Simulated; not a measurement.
# F6PdNa2, a composed functional: a self-consistent calculation at fixed positions

Program: an electronic-structure code (development build), plane waves with its own PAW datasets. The cell is a known structure type with other elements put in, at an estimated volume. It was generated, and needn't be a real material.

## Input

Lengths are in Å, energies in eV and positions fractional. Keys for the starting density, mixing and convergence are left out.

```yaml
crystal:
  lattice:
    - [5.349801, 0.0, 0.0]
    - [-2.6749, 4.633066, 0.0]
    - [0.0, 0.0, 4.367242]
  atoms:
    - { symbol: F, position: [0.15, 0.85, 0.24] }
    - { symbol: F, position: [0.15, 0.3, 0.24] }
    - { symbol: F, position: [0.7, 0.85, 0.24] }
    - { symbol: F, position: [0.85, 0.15, 0.76] }
    - { symbol: F, position: [0.3, 0.15, 0.76] }
    - { symbol: F, position: [0.85, 0.7, 0.76] }
    - { symbol: Pd, position: [0.0, 0.0, 0.0] }
    - { symbol: Na, position: [0.6667, 0.3333, 0.7] }
    - { symbol: Na, position: [0.3333, 0.6667, 0.3] }
kpoints:
  mp_grid: { grid: [2, 2, 3], shift: [0, 0, 0] }
magnetization:
  spin_polarized: false
scf:
  occupations: { method: fermi_dirac, width: 0.015 }
hamiltonian:
  pseudopotentials: { kind: paw }
  xc:
    exchange: pbe
    correlation: pbe
    exx: [{ coeff: 0.239, omega: 0.717 }, { coeff: 0.039 }]
basis:
  ecutwfc: 420
```

## Result

The hybrid ran on the mesh above. Its free energy and density were then corrected to a 4×4×4 mesh, by adding the change that a PBE run showed between the two meshes.

- Free energy: -14789.4245 eV per cell, -1643.2694 eV per atom (its zero depends on the PAW datasets)
- Valence electrons: 78
- k-points at the start of the run: 6
- Spin: not polarised

Electrons near each atom are the smooth valence density's integral over a sphere (radii in Å: F 0.96, Pd 1.40, Na 1.40). The spheres may overlap, only waves up to 11 Å⁻¹ are summed, and the values aren't ionic charges.

| Atom | Electrons |
|---|---|
| F 1 | 6.95 |
| F 2 | 6.95 |
| F 3 | 6.95 |
| F 4 | 6.95 |
| F 5 | 6.95 |
| F 6 | 6.95 |
| Pd 7 | 20.67 |
| Na 8 | 10.69 |
| Na 9 | 10.69 |

Long-wave Fourier components of the smooth valence density, as its integral over the cell times exp(-iG·r), in electrons:

| h k l | d, Å | Re | Im |
|---|---|---|---|
| 0 1 0 | 4.633 | 17.8 | 0.00 |
| 1 0 0 | 4.633 | 17.8 | 0.00 |
| 1 -1 0 | 4.633 | 17.8 | 0.00 |
| 0 0 1 | 4.367 | 11.7 | 0.00 |
| 0 1 1 | 3.178 | 33.4 | 0.00 |
| 0 1 -1 | 3.178 | -4.48 | 0.00 |
| 1 0 1 | 3.178 | -4.48 | 0.00 |
| 1 0 -1 | 3.178 | 33.4 | 0.00 |
| 1 -1 1 | 3.178 | 33.4 | 0.00 |
| 1 -1 -1 | 3.178 | -4.47 | 0.00 |
| 1 1 0 | 2.675 | 13.5 | 0.00 |
| 1 -2 0 | 2.675 | 13.5 | 0.00 |
| 2 -1 0 | 2.675 | 13.5 | 0.00 |
| 0 2 0 | 2.317 | -10.3 | 0.00 |

This state isn't known to be the ground state.
